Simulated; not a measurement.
# Ge4Rh4Lu4, a composed functional: a self-consistent calculation at fixed positions

Program: an electronic-structure code (development build), plane waves with its own PAW datasets. The cell is strained, with displaced atoms. It was generated, and needn't be a real material.

## Input

Lengths are in Å, energies in eV and positions fractional. Keys for the starting density, mixing and convergence are left out.

```yaml
crystal:
  lattice:
    - [6.897174, 0.043795, 0.214011]
    - [0.027411, 4.072311, 0.053687]
    - [0.238062, 0.095416, 7.541457]
  atoms:
    - { symbol: Ge, position: [0.795779, 0.203145, 0.620605] }
    - { symbol: Ge, position: [0.732964, 0.796698, 0.115127] }
    - { symbol: Ge, position: [0.299787, 0.200241, 0.897507] }
    - { symbol: Ge, position: [0.215625, 0.735299, 0.395256] }
    - { symbol: Rh, position: [0.131624, 0.240791, 0.577719] }
    - { symbol: Rh, position: [0.354968, 0.748222, 0.049441] }
    - { symbol: Rh, position: [0.648882, 0.198308, 0.929293] }
    - { symbol: Rh, position: [0.836108, 0.75627, 0.426826] }
    - { symbol: Lu, position: [0.505561, 0.205953, 0.291336] }
    - { symbol: Lu, position: [0.997, 0.745578, 0.807847] }
    - { symbol: Lu, position: [0.021963, 0.243915, 0.196373] }
    - { symbol: Lu, position: [0.462899, 0.791993, 0.671051] }
kpoints:
  mp_grid: { grid: [3, 5, 3], shift: [0.0, 0.0, 0.0] }
magnetization:
  spin_polarized: false
scf:
  occupations: { method: fermi_dirac }
  lower_state_search: "off"
hamiltonian:
  pseudopotentials: { kind: paw }
  xc:
    exchange: { pbe: { weight: 1.0, kappa: 1.239, mu: 0.2789 } }
    correlation: { pbe: { weight: 1.0, beta: 0.0582 } }
basis:
  ecutwfc: 420
```

## Result

- Free energy: -102478.4858 eV per cell, -8539.8738 eV per atom (its zero depends on the PAW datasets)
- Energy extrapolated to zero smearing: -102478.3858 eV per cell
- Valence electrons: 224
- k-points at the start of the run: 23
- Spin: not polarised

Electrons near each atom are the smooth valence density's integral over a sphere (radii in Å: Ge 1.40, Rh 1.40, Lu 1.40). The spheres may overlap, only waves up to 11 Å⁻¹ are summed, and the values aren't ionic charges.

| Atom | Electrons |
|---|---|
| Ge 1 | 13.48 |
| Ge 2 | 13.51 |
| Ge 3 | 13.66 |
| Ge 4 | 13.34 |
| Rh 5 | 16.56 |
| Rh 6 | 16.60 |
| Rh 7 | 16.57 |
| Rh 8 | 16.48 |
| Lu 9 | 23.01 |
| Lu 10 | 23.01 |
| Lu 11 | 22.94 |
| Lu 12 | 23.03 |

Long-wave Fourier components of the smooth valence density, as the integral over the cell of the density times exp(-iG·r), in electrons:

| h k l | d, Å | Re | Im |
|---|---|---|---|
| 0 0 1 | 7.529 | 0.53 | 0.31 |
| 1 0 0 | 6.887 | 1.27 | -4.79 |
| 1 0 1 | 5.247 | -6.21 | 2.10 |
| 1 0 -1 | 4.931 | -13.1 | -2.03 |
| 0 1 0 | 4.071 | 25.2 | 1.39 |
| 0 0 2 | 3.764 | -16.2 | -4.41 |
| 0 1 1 | 3.619 | -20.6 | -1.29 |
| 0 1 -1 | 3.544 | 24.8 | -6.62 |
| 1 1 0 | 3.523 | -10.1 | 5.31 |
| 1 -1 0 | 3.486 | -13.6 | 6.49 |
| 2 0 0 | 3.443 | 21.2 | 6.66 |
| 1 0 2 | 3.393 | 0.93 | 0.56 |
| 1 1 1 | 3.259 | 2.79 | 13.7 |
| 1 0 -2 | 3.220 | -10.3 | -1.20 |

This state isn't known to be the ground state.
